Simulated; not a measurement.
# WOCl3, PBE: a self-consistent calculation at fixed positions

Program: an electronic-structure code (development build), plane waves with its own PAW datasets. The cell is a crystal's, with a point defect. It was generated, and needn't be a real material.

## Input

Lengths are in Å, energies in eV and positions fractional. Keys for the starting density, mixing and convergence are left out.

```yaml
crystal:
  lattice:
    - [0.016647, 0.065979, 4.066288]
    - [4.297374, -4.244908, 1.980788]
    - [4.298306, 4.262487, -1.945451]
  atoms:
    - { symbol: W, position: [0.988006, 0.009981, 0.009062] }
    - { symbol: O, position: [0.532502, 0.011271, 0.98332] }
    - { symbol: Cl, position: [0.333798, 0.81145, 0.320636] }
    - { symbol: Cl, position: [0.131632, 0.658148, 0.801461] }
    - { symbol: Cl, position: [0.814086, 0.190153, 0.669251] }
kpoints:
  mp_grid: { grid: [5, 3, 3], shift: [0.0, 0.5, 0.5] }
magnetization:
  spin_polarized: false
scf:
  occupations: { method: fermi_dirac, width: 0.0224 }
  lower_state_search: "off"
hamiltonian:
  pseudopotentials: { kind: paw }
  xc: pbe
basis:
  ecutwfc: 420
```

## Result

- Free energy: -14192.4047 eV per cell, -2838.4809 eV per atom (its zero depends on the PAW datasets)
- Energy extrapolated to zero smearing: -14192.3951 eV per cell
- Valence electrons: 41
- k-points at the start of the run: 23
- Spin: not polarised

Electrons near each atom are the smooth valence density's integral over a sphere (radii in Å: W 1.40, O 0.95, Cl 1.28). The spheres may overlap, only waves up to 11 Å⁻¹ are summed, and the values aren't ionic charges.

| Atom | Electrons |
|---|---|
| W 1 | 12.54 |
| O 2 | 5.67 |
| Cl 3 | 6.21 |
| Cl 4 | 6.11 |
| Cl 5 | 6.19 |

Long-wave Fourier components of the smooth valence density, as the integral over the cell of the density times exp(-iG·r), in electrons:

| h k l | d, Å | Re | Im |
|---|---|---|---|
| 0 0 1 | 6.081 | 13.4 | 5.55 |
| 0 1 0 | 6.057 | 18.2 | 3.97 |
| 0 1 1 | 4.298 | 16.5 | -1.93 |
| 0 1 -1 | 4.285 | 7.75 | 3.39 |
| 1 0 0 | 3.720 | 6.38 | -1.37 |
| 1 1 0 | 3.686 | 12.1 | 2.25 |
| 1 0 -1 | 3.663 | 8.84 | -5.08 |
| 1 1 -1 | 3.627 | 8.02 | 2.87 |
| 0 0 2 | 3.040 | 4.56 | 2.07 |
| 0 2 0 | 3.029 | 5.15 | -4.67 |
| 1 0 1 | 2.838 | 0.24 | 4.23 |
| 1 1 1 | 2.825 | -4.55 | 4.43 |
| 1 -1 0 | 2.823 | -5.99 | 3.47 |
| 1 -1 -1 | 2.800 | 4.94 | 2.95 |

This state isn't known to be the ground state.
